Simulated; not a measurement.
# Pt3In3Gd3, PBE: a self-consistent calculation at fixed positions

Program: an electronic-structure code (development build), plane waves with its own PAW datasets. The cell is strained, with displaced atoms. It was generated, and needn't be a real material.

## Input

Lengths are in Å, energies in eV and positions fractional. Keys for the starting density, mixing and convergence are left out.

```yaml
crystal:
  lattice:
    - [3.812775, 6.630837, 0.021067]
    - [-3.858912, 6.657474, 0.021555]
    - [-0.000252, 0.012728, 3.968941]
  atoms:
    - { symbol: Pt, position: [0.980191, 0.967517, 0.548654] }
    - { symbol: In, position: [0.231756, 0.766672, 0.008877] }
    - { symbol: In, position: [0.720916, 0.034777, 0.052436] }
    - { symbol: In, position: [0.96434, 0.275634, 0.983655] }
    - { symbol: Gd, position: [0.58593, 0.414699, 0.521237] }
    - { symbol: Gd, position: [0.408422, 0.016516, 0.545293] }
    - { symbol: Gd, position: [0.968164, 0.601414, 0.515383] }
    - { symbol: Pt, position: [0.333705, 0.354173, 0.026129] }
    - { symbol: Pt, position: [0.67636, 0.658667, 0.969363] }
kpoints:
  mp_grid: { grid: [3, 3, 5], shift: [0.5, 0.5, 0.5] }
magnetization:
  spin_polarized: false
scf:
  occupations: { method: fermi_dirac }
  lower_state_search: "off"
hamiltonian:
  pseudopotentials: { kind: paw }
  xc: pbe
basis:
  ecutwfc: 420
```

## Result

- Free energy: -82345.8903 eV per cell, -9149.5434 eV per atom (its zero depends on the PAW datasets)
- Energy extrapolated to zero smearing: -82344.6197 eV per cell
- Valence electrons: 147
- k-points at the start of the run: 23
- Spin: not polarised

Electrons near each atom are the smooth valence density's integral over a sphere (radii in Å: Pt 1.40, In 1.40, Gd 1.40). The spheres may overlap, only waves up to 11 Å⁻¹ are summed, and the values aren't ionic charges.

| Atom | Electrons |
|---|---|
| Pt 1 | 17.13 |
| In 2 | 11.61 |
| In 3 | 11.69 |
| In 4 | 11.57 |
| Gd 5 | 15.91 |
| Gd 6 | 15.84 |
| Gd 7 | 15.94 |
| Pt 8 | 16.99 |
| Pt 9 | 17.06 |

Long-wave Fourier components of the smooth valence density, as its integral over the cell times exp(-iG·r), in electrons:

| h k l | d, Å | Re | Im |
|---|---|---|---|
| 0 1 0 | 6.664 | -2.85 | 1.34 |
| 1 1 0 | 6.644 | 0.89 | 5.86 |
| 1 0 0 | 6.624 | -0.23 | 7.59 |
| 0 0 1 | 3.969 | 3.12 | 8.44 |
| 1 2 0 | 3.847 | 14.7 | 0.56 |
| 1 -1 0 | 3.836 | 11.1 | -14.4 |
| 2 1 0 | 3.824 | 15.9 | 4.26 |
| 1 1 1 | 3.417 | 3.76 | -2.90 |
| 0 1 1 | 3.415 | -12.8 | -1.65 |
| 1 0 1 | 3.409 | -8.83 | -0.06 |
| 0 1 -1 | 3.405 | -6.59 | -5.03 |
| 1 0 -1 | 3.400 | -5.81 | -3.87 |
| 1 1 -1 | 3.398 | -10.8 | -3.16 |
| 0 2 0 | 3.332 | 14.6 | 2.99 |

This state isn't known to be the ground state.
